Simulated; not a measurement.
# Cd2Ru6O8, PBE: a self-consistent calculation at fixed positions

Program: an electronic-structure code (development build), plane waves with its own PAW datasets. The cell is a known structure type with other elements put in, then strained and with its atoms displaced. It was generated, and needn't be a real material.

## Input

Lengths are in Å, energies in eV and positions fractional. Keys for the starting density, mixing and convergence are left out.

```yaml
crystal:
  lattice:
    - [5.557565, -0.000275, 0.010164]
    - [-0.000275, 5.566075, 0.003556]
    - [0.010164, 0.003556, 5.561388]
  atoms:
    - { symbol: Cd, position: [0.997297, 0.000391, 0.997968] }
    - { symbol: Cd, position: [0.499477, 0.495909, 0.502255] }
    - { symbol: Ru, position: [0.245163, 0.998839, 0.504054] }
    - { symbol: Ru, position: [0.496669, 0.753323, 0.992784] }
    - { symbol: Ru, position: [0.746172, 0.003785, 0.509871] }
    - { symbol: Ru, position: [0.504046, 0.255384, 0.005355] }
    - { symbol: Ru, position: [0.993999, 0.505935, 0.752061] }
    - { symbol: Ru, position: [0.997271, 0.508403, 0.244118] }
    - { symbol: O, position: [0.253599, 0.250129, 0.250081] }
    - { symbol: O, position: [0.248378, 0.741799, 0.752352] }
    - { symbol: O, position: [0.742772, 0.748409, 0.246107] }
    - { symbol: O, position: [0.754155, 0.251152, 0.752198] }
    - { symbol: O, position: [0.744092, 0.744808, 0.753868] }
    - { symbol: O, position: [0.745036, 0.247628, 0.250454] }
    - { symbol: O, position: [0.256901, 0.247731, 0.742701] }
    - { symbol: O, position: [0.259232, 0.748927, 0.252418] }
kpoints:
  mp_grid: { grid: [3, 3, 3], shift: [0.5, 0.5, 0.5] }
magnetization:
  spin_polarized: false
scf:
  occupations: { method: fermi_dirac }
  lower_state_search: "off"
hamiltonian:
  pseudopotentials: { kind: paw }
  xc: pbe
basis:
  ecutwfc: 420
```

## Result

- Free energy: -56307.1955 eV per cell, -3519.1997 eV per atom (its zero depends on the PAW datasets)
- Energy extrapolated to zero smearing: -56306.8553 eV per cell
- Valence electrons: 184
- k-points at the start of the run: 14
- Spin: not polarised

Electrons near each atom are the smooth valence density's integral over a sphere (radii in Å: Cd 1.40, Ru 1.40, O 0.95). The spheres may overlap, only waves up to 11 Å⁻¹ are summed, and the values aren't ionic charges.

| Atom | Electrons |
|---|---|
| Cd 1 | 18.71 |
| Cd 2 | 18.76 |
| Ru 3 | 15.73 |
| Ru 4 | 15.88 |
| Ru 5 | 15.67 |
| Ru 6 | 15.78 |
| Ru 7 | 15.78 |
| Ru 8 | 15.62 |
| O 9 | 5.79 |
| O 10 | 5.84 |
| O 11 | 5.79 |
| O 12 | 5.84 |
| O 13 | 5.85 |
| O 14 | 5.81 |
| O 15 | 5.79 |
| O 16 | 5.81 |

Long-wave Fourier components of the smooth valence density, as its integral over the cell times exp(-iG·r), in electrons:

| h k l | d, Å | Re | Im |
|---|---|---|---|
| 0 1 0 | 5.566 | -0.59 | 0.49 |
| 0 0 1 | 5.561 | 0.75 | 1.79 |
| 1 0 0 | 5.558 | -1.02 | 1.04 |
| 1 0 1 | 3.938 | 7.52 | 1.32 |
| 0 1 1 | 3.937 | 6.18 | 1.64 |
| 1 -1 0 | 3.933 | 7.02 | -1.42 |
| 1 1 0 | 3.933 | 8.73 | 0.84 |
| 0 1 -1 | 3.932 | 7.58 | 0.35 |
| 1 0 -1 | 3.924 | 8.80 | 0.53 |
| 1 1 1 | 3.216 | 0.41 | 0.16 |
| 1 -1 1 | 3.214 | -1.52 | 0.89 |
| 1 -1 -1 | 3.209 | 0.21 | 0.25 |
| 1 1 -1 | 3.206 | -0.93 | -0.58 |
| 0 2 0 | 2.783 | 10.4 | -1.39 |

This state isn't known to be the ground state.
